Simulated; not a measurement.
# Rb2I6Pt, a composed functional: a self-consistent calculation at fixed positions

Program: an electronic-structure code (development build), plane waves with its own PAW datasets. The cell matches entry 7222602 of the Crystallography Open Database, at 0.972 times its volume per atom.

## Input

Lengths are in Å, energies in eV and positions fractional. Keys for the starting density, mixing and convergence are left out.

```yaml
crystal:
  lattice:
    - [0.0, 5.55588232, 5.55588232]
    - [5.55588232, 0.0, 5.55588232]
    - [5.55588232, 5.55588232, 0.0]
  atoms:
    - { symbol: Rb, position: [0.25, 0.25, 0.25] }
    - { symbol: Rb, position: [0.75, 0.75, 0.75] }
    - { symbol: I, position: [0.2392, 0.2392, 0.7608] }
    - { symbol: I, position: [0.7608, 0.7608, 0.2392] }
    - { symbol: I, position: [0.7608, 0.2392, 0.2392] }
    - { symbol: I, position: [0.2392, 0.7608, 0.7608] }
    - { symbol: I, position: [0.2392, 0.7608, 0.2392] }
    - { symbol: I, position: [0.7608, 0.2392, 0.7608] }
    - { symbol: Pt, position: [0.0, 0.0, 0.0] }
kpoints:
  mp_grid: { grid: [3, 3, 3], shift: [0.0, 0.0, 0.0] }
magnetization:
  spin_polarized: false
scf:
  occupations: { method: fermi_dirac }
  lower_state_search: "off"
hamiltonian:
  pseudopotentials: { kind: paw }
  xc: { exchange: rpw86, correlation: none }
basis:
  ecutwfc: 420
```

## Result

- Free energy: -63911.4365 eV per cell, -7101.2707 eV per atom (its zero depends on the PAW datasets)
- Energy extrapolated to zero smearing: -63911.4284 eV per cell
- Valence electrons: 138
- k-points at the start of the run: 4
- Spin: not polarised

Electrons near each atom are the smooth valence density's integral over a sphere (radii in Å: Rb 1.40, I 1.40, Pt 1.40). The spheres may overlap, only waves up to 11 Å⁻¹ are summed, and the values aren't ionic charges.

| Atom | Electrons |
|---|---|
| Rb 1 | 7.42 |
| Rb 2 | 7.42 |
| I 3 | 15.10 |
| I 4 | 15.10 |
| I 5 | 15.10 |
| I 6 | 15.10 |
| I 7 | 15.10 |
| I 8 | 15.10 |
| Pt 9 | 17.03 |

Long-wave Fourier components of the smooth valence density, as its integral over the cell times exp(-iG·r), in electrons:

| h k l | d, Å | Re | Im |
|---|---|---|---|
| 0 0 1 | 6.415 | 21.9 | 0.00 |
| 0 1 0 | 6.415 | 21.9 | 0.00 |
| 1 0 0 | 6.415 | 21.9 | 0.00 |
| 1 1 1 | 6.415 | 21.9 | 0.00 |
| 0 1 1 | 5.556 | 30.4 | 0.00 |
| 1 0 1 | 5.556 | 30.4 | 0.00 |
| 1 1 0 | 5.556 | 30.4 | 0.00 |
| 1 2 1 | 3.929 | -0.33 | 0.00 |
| 2 1 1 | 3.929 | -0.33 | 0.00 |
| 0 1 -1 | 3.929 | -0.33 | 0.00 |
| 1 0 -1 | 3.929 | -0.33 | 0.00 |
| 1 1 2 | 3.929 | -0.33 | 0.00 |
| 1 -1 0 | 3.929 | -0.33 | 0.00 |
| 1 1 -1 | 3.350 | 10.4 | 0.00 |

This state isn't known to be the ground state.
